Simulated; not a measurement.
# ThSi2Os2, a composed functional: a self-consistent calculation at fixed positions

Program: an electronic-structure code (development build), plane waves with its own PAW datasets. The cell is a known structure type with other elements put in, at an estimated volume. It was generated, and needn't be a real material.

## Input

Lengths are in Å, energies in eV and positions fractional. Keys for the starting density, mixing and convergence are left out.

```yaml
crystal:
  lattice:
    - [0.0, 4.2118827, 0.0]
    - [4.2118827, 0.0, 0.0]
    - [2.10594135, 2.10594135, -4.92563107]
  atoms:
    - { symbol: Th, position: [0.0, 0.0, 0.0] }
    - { symbol: Si, position: [0.3726, 0.3726, 0.2548] }
    - { symbol: Si, position: [0.6274, 0.6274, 0.7452] }
    - { symbol: Os, position: [0.75, 0.25, 0.5] }
    - { symbol: Os, position: [0.25, 0.75, 0.5] }
kpoints:
  mp_grid: { grid: [5, 5, 4], shift: [0.5, 0.5, 0.5] }
magnetization:
  spin_polarized: false
scf:
  occupations: { method: cold, width: 0.1949 }
  lower_state_search: "off"
hamiltonian:
  pseudopotentials: { kind: paw }
  xc: { exchange: pbe, correlation: pbe }
basis:
  ecutwfc: 420
```

## Result

- Free energy: -37278.1474 eV per cell, -7455.6295 eV per atom (its zero depends on the PAW datasets)
- Energy extrapolated to zero smearing: -37278.1469 eV per cell
- Valence electrons: 52
- k-points at the start of the run: 30
- Spin: not polarised

Electrons near each atom are the smooth valence density's integral over a sphere (radii in Å: Th 1.40, Si 1.40, Os 1.40). The spheres may overlap, only waves up to 11 Å⁻¹ are summed, and the values aren't ionic charges.

| Atom | Electrons |
|---|---|
| Th 1 | 8.55 |
| Si 2 | 4.03 |
| Si 3 | 4.03 |
| Os 4 | 15.10 |
| Os 5 | 15.10 |

Long-wave Fourier components of the smooth valence density, as its integral over the cell times exp(-iG·r), in electrons:

| h k l | d, Å | Re | Im |
|---|---|---|---|
| 0 0 1 | 4.926 | -18.3 | 0.00 |
| 0 1 0 | 3.873 | 3.23 | 0.00 |
| 0 1 1 | 3.873 | 3.23 | 0.00 |
| 1 0 0 | 3.873 | 3.23 | 0.00 |
| 1 0 1 | 3.873 | 3.23 | 0.00 |
| 1 1 1 | 2.978 | -12.3 | 0.00 |
| 1 -1 0 | 2.978 | -12.3 | 0.00 |
| 0 1 2 | 2.590 | 3.64 | 0.00 |
| 0 1 -1 | 2.590 | 3.64 | 0.00 |
| 1 0 2 | 2.590 | 3.64 | 0.00 |
| 1 0 -1 | 2.590 | 3.64 | 0.00 |
| 1 1 0 | 2.549 | 17.5 | 0.00 |
| 1 1 2 | 2.549 | 17.5 | 0.00 |
| 1 -1 1 | 2.549 | 17.5 | 0.00 |

This state isn't known to be the ground state.
